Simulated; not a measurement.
# Te8Os4, BLYP: a self-consistent calculation at fixed positions

Program: an electronic-structure code (development build), plane waves with its own PAW datasets. The cell is a crystal's, with a point defect. It was generated, and needn't be a real material.

## Input

Lengths are in Å, energies in eV and positions fractional. Keys for the starting density, mixing and convergence are left out.

```yaml
crystal:
  lattice:
    - [6.466586, 0.062138, -0.004738]
    - [0.062138, 6.248948, -0.20006]
    - [-0.004738, -0.20006, 6.24413]
  atoms:
    - { symbol: Te, position: [0.371444, 0.428202, 0.42841] }
    - { symbol: Te, position: [0.160931, 0.605697, 0.887374] }
    - { symbol: Te, position: [0.868952, 0.104611, 0.673636] }
    - { symbol: Te, position: [0.643941, 0.930636, 0.135037] }
    - { symbol: Te, position: [0.60138, 0.640151, 0.640373] }
    - { symbol: Te, position: [0.846596, 0.373441, 0.149701] }
    - { symbol: Te, position: [0.105064, 0.855085, 0.388508] }
    - { symbol: Os, position: [0.408317, 0.092864, 0.872907] }
    - { symbol: Os, position: [0.999915, 0.000422, 0.999661] }
    - { symbol: Os, position: [0.50437, 0.954933, 0.482485] }
    - { symbol: Os, position: [0.479209, 0.483886, 0.008241] }
    - { symbol: Te, position: [0.971745, 0.484265, 0.498462] }
kpoints:
  mp_grid: { grid: [3, 3, 3], shift: [0.0, 0.0, 0.0] }
magnetization:
  spin_polarized: false
scf:
  occupations: { method: fermi_dirac, width: 0.041 }
  lower_state_search: "off"
hamiltonian:
  pseudopotentials: { kind: paw }
  xc: blyp
basis:
  ecutwfc: 420
```

## Result

- Free energy: -101596.4344 eV per cell, -8466.3695 eV per atom (its zero depends on the PAW datasets)
- Energy extrapolated to zero smearing: -101596.4101 eV per cell
- Valence electrons: 192
- k-points at the start of the run: 14
- Spin: not polarised

Electrons near each atom are the smooth valence density's integral over a sphere (radii in Å: Te 1.40, Os 1.40). The spheres may overlap, only waves up to 11 Å⁻¹ are summed, and the values aren't ionic charges.

| Atom | Electrons |
|---|---|
| Te 1 | 14.53 |
| Te 2 | 14.52 |
| Te 3 | 14.50 |
| Te 4 | 14.63 |
| Te 5 | 14.76 |
| Te 6 | 14.55 |
| Te 7 | 14.38 |
| Os 8 | 14.84 |
| Os 9 | 15.24 |
| Os 10 | 15.34 |
| Os 11 | 15.16 |
| Te 12 | 14.70 |

Long-wave Fourier components of the smooth valence density, as its integral over the cell times exp(-iG·r), in electrons:

| h k l | d, Å | Re | Im |
|---|---|---|---|
| 1 0 0 | 6.466 | -5.66 | 3.80 |
| 0 1 0 | 6.239 | 1.58 | 5.00 |
| 0 0 1 | 6.234 | -0.34 | 3.03 |
| 0 1 -1 | 4.558 | 6.97 | -11.1 |
| 1 1 0 | 4.534 | 9.36 | 6.71 |
| 1 0 -1 | 4.489 | -4.64 | 4.52 |
| 1 0 1 | 4.487 | 4.51 | -3.36 |
| 1 -1 0 | 4.446 | -6.12 | 13.1 |
| 0 1 1 | 4.275 | 7.32 | -7.52 |
| 1 1 -1 | 3.751 | 13.5 | 7.11 |
| 1 -1 1 | 3.700 | 2.33 | 4.01 |
| 1 1 1 | 3.588 | 14.4 | 9.14 |
| 1 -1 -1 | 3.545 | 12.9 | -7.99 |
| 2 0 0 | 3.233 | 36.6 | 5.79 |

This state isn't known to be the ground state.
